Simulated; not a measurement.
# Sr6Ga2N6, PBE: a self-consistent calculation at fixed positions

Program: an electronic-structure code (development build), plane waves with its own PAW datasets. The cell is strained, with displaced atoms. It was generated, and needn't be a real material.

## Input

Lengths are in Å, energies in eV and positions fractional. Keys for the starting density, mixing and convergence are left out.

```yaml
crystal:
  lattice:
    - [7.492318, -0.026298, 0.026214]
    - [-3.768934, 6.443103, 0.003529]
    - [0.018699, 0.013703, 5.330679]
  atoms:
    - { symbol: Sr, position: [0.311099, 0.262081, 0.2286] }
    - { symbol: Sr, position: [0.051302, 0.331758, 0.79202] }
    - { symbol: Sr, position: [0.715286, 0.071009, 0.221081] }
    - { symbol: Sr, position: [0.636121, 0.694941, 0.766378] }
    - { symbol: Sr, position: [0.903546, 0.629151, 0.252562] }
    - { symbol: Sr, position: [0.324002, 0.963422, 0.747267] }
    - { symbol: Ga, position: [0.373516, 0.687992, 0.25489] }
    - { symbol: Ga, position: [0.650993, 0.332717, 0.738833] }
    - { symbol: "N", position: [0.092953, 0.412601, 0.219742] }
    - { symbol: "N", position: [0.676188, 0.054135, 0.756901] }
    - { symbol: "N", position: [0.616531, 0.717423, 0.221517] }
    - { symbol: "N", position: [0.910895, 0.609888, 0.736148] }
    - { symbol: "N", position: [0.319899, 0.879082, 0.279955] }
    - { symbol: "N", position: [0.395902, 0.265598, 0.725201] }
kpoints:
  mp_grid: { grid: [3, 3, 4], shift: [0.0, 0.0, 0.0] }
magnetization:
  spin_polarized: false
scf:
  occupations: { method: fermi_dirac }
  lower_state_search: "off"
hamiltonian:
  pseudopotentials: { kind: paw }
  xc: pbe
basis:
  ecutwfc: 420
```

## Result

- Free energy: -31139.2132 eV per cell, -2224.2295 eV per atom (its zero depends on the PAW datasets)
- Energy extrapolated to zero smearing: -31139.2046 eV per cell
- Valence electrons: 116
- k-points at the start of the run: 19
- Spin: not polarised

Electrons near each atom are the smooth valence density's integral over a sphere (radii in Å: Sr 1.40, Ga 1.40, N 1.02). The spheres may overlap, only waves up to 11 Å⁻¹ are summed, and the values aren't ionic charges.

| Atom | Electrons |
|---|---|
| Sr 1 | 8.16 |
| Sr 2 | 8.21 |
| Sr 3 | 8.29 |
| Sr 4 | 8.26 |
| Sr 5 | 8.13 |
| Sr 6 | 8.56 |
| Ga 7 | 13.66 |
| Ga 8 | 13.05 |
| N 9 | 4.76 |
| N 10 | 4.74 |
| N 11 | 4.97 |
| N 12 | 4.70 |
| N 13 | 4.95 |
| N 14 | 5.05 |

Long-wave Fourier components of the smooth valence density, as the integral over the cell of the density times exp(-iG·r), in electrons:

| h k l | d, Å | Re | Im |
|---|---|---|---|
| 1 -1 0 | 6.494 | -11.8 | 1.45 |
| 1 0 0 | 6.454 | -18.0 | 2.66 |
| 0 1 0 | 6.430 | -9.25 | -0.34 |
| 0 0 1 | 5.330 | 3.56 | 0.09 |
| 1 0 1 | 4.128 | -14.3 | -0.57 |
| 1 -1 1 | 4.127 | 23.0 | 5.60 |
| 0 1 1 | 4.114 | 19.5 | -0.96 |
| 1 -1 -1 | 4.113 | -20.1 | 5.50 |
| 0 1 -1 | 4.093 | -20.6 | -2.61 |
| 1 0 -1 | 4.093 | 17.8 | 2.89 |
| 2 -1 0 | 3.746 | -0.55 | -0.54 |
| 1 -2 0 | 3.732 | -2.20 | 3.15 |
| 1 1 0 | 3.709 | -11.1 | -7.27 |
| 2 -2 0 | 3.247 | -18.1 | -1.45 |

This state isn't known to be the ground state.
